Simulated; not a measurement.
# S6Ba2Ag2Er2, a composed functional: a self-consistent calculation at fixed positions

Program: an electronic-structure code (development build), plane waves with its own PAW datasets. The cell matches entry 1509220 of the Crystallography Open Database, at 1.037 times its volume per atom.

## Input

Lengths are in Å, energies in eV and positions fractional. Keys for the starting density, mixing and convergence are left out.

```yaml
crystal:
  lattice:
    - [0.0, 4.063144, 0.0]
    - [8.776148, -2.031572, 0.0]
    - [1.971212, 0.0, -8.384572]
  atoms:
    - { symbol: S, position: [0.5, 0.0, 0.5] }
    - { symbol: S, position: [0.6764, 0.3528, 0.6986] }
    - { symbol: S, position: [0.3236, 0.6472, 0.3014] }
    - { symbol: S, position: [0.0, 0.0, 0.0] }
    - { symbol: S, position: [0.3263, 0.6526, 0.8683] }
    - { symbol: S, position: [0.6737, 0.3474, 0.1317] }
    - { symbol: Ba, position: [0.136, 0.272, 0.4315] }
    - { symbol: Ba, position: [0.864, 0.728, 0.5685] }
    - { symbol: Ag, position: [0.5138, 0.0276, 0.7911] }
    - { symbol: Ag, position: [0.4862, 0.9724, 0.2089] }
    - { symbol: Er, position: [0.1638, 0.3276, 0.9195] }
    - { symbol: Er, position: [0.8362, 0.6724, 0.0805] }
kpoints:
  mp_grid: { grid: [5, 2, 2], shift: [0.0, 0.5, 0.5] }
magnetization:
  spin_polarized: false
scf:
  occupations: { method: methfessel_paxton, width: 0.2011 }
  lower_state_search: "off"
hamiltonian:
  pseudopotentials: { kind: paw }
  xc: { exchange: slater, correlation: pbe }
basis:
  ecutwfc: 420
```

## Result

- Free energy: -54940.2640 eV per cell, -4578.3553 eV per atom (its zero depends on the PAW datasets)
- Energy extrapolated to zero smearing: -54940.2075 eV per cell
- Valence electrons: 138
- k-points at the start of the run: 10
- Spin: not polarised

Electrons near each atom are the smooth valence density's integral over a sphere (radii in Å: S 1.32, Ba 1.40, Ag 1.40, Er 1.40). The spheres may overlap, only waves up to 11 Å⁻¹ are summed, and the values aren't ionic charges.

| Atom | Electrons |
|---|---|
| S 1 | 5.26 |
| S 2 | 5.22 |
| S 3 | 5.22 |
| S 4 | 5.20 |
| S 5 | 5.23 |
| S 6 | 5.23 |
| Ba 7 | 7.34 |
| Ba 8 | 7.34 |
| Ag 9 | 17.91 |
| Ag 10 | 17.91 |
| Er 11 | 19.95 |
| Er 12 | 19.95 |

Long-wave Fourier components of the smooth valence density, as its integral over the cell times exp(-iG·r), in electrons:

| h k l | d, Å | Re | Im |
|---|---|---|---|
| 0 1 0 | 8.543 | 11.8 | 0.00 |
| 0 0 1 | 8.385 | 33.5 | 0.00 |
| 0 1 1 | 6.814 | 10.2 | 0.00 |
| 0 1 -1 | 5.398 | -24.8 | 0.00 |
| 0 2 0 | 4.272 | 1.67 | 0.00 |
| 0 2 1 | 4.216 | -5.62 | 0.00 |
| 0 0 2 | 4.192 | -0.05 | 0.00 |
| 0 1 2 | 4.159 | 2.88 | 0.00 |
| 1 0 0 | 3.953 | -12.4 | 0.00 |
| 1 -1 0 | 3.953 | -12.4 | 0.00 |
| 1 0 1 | 3.651 | 14.3 | 0.00 |
| 1 -1 -1 | 3.651 | 14.3 | 0.00 |
| 1 0 -1 | 3.505 | 0.66 | 0.00 |
| 1 -1 1 | 3.505 | 0.66 | 0.00 |

This state isn't known to be the ground state.
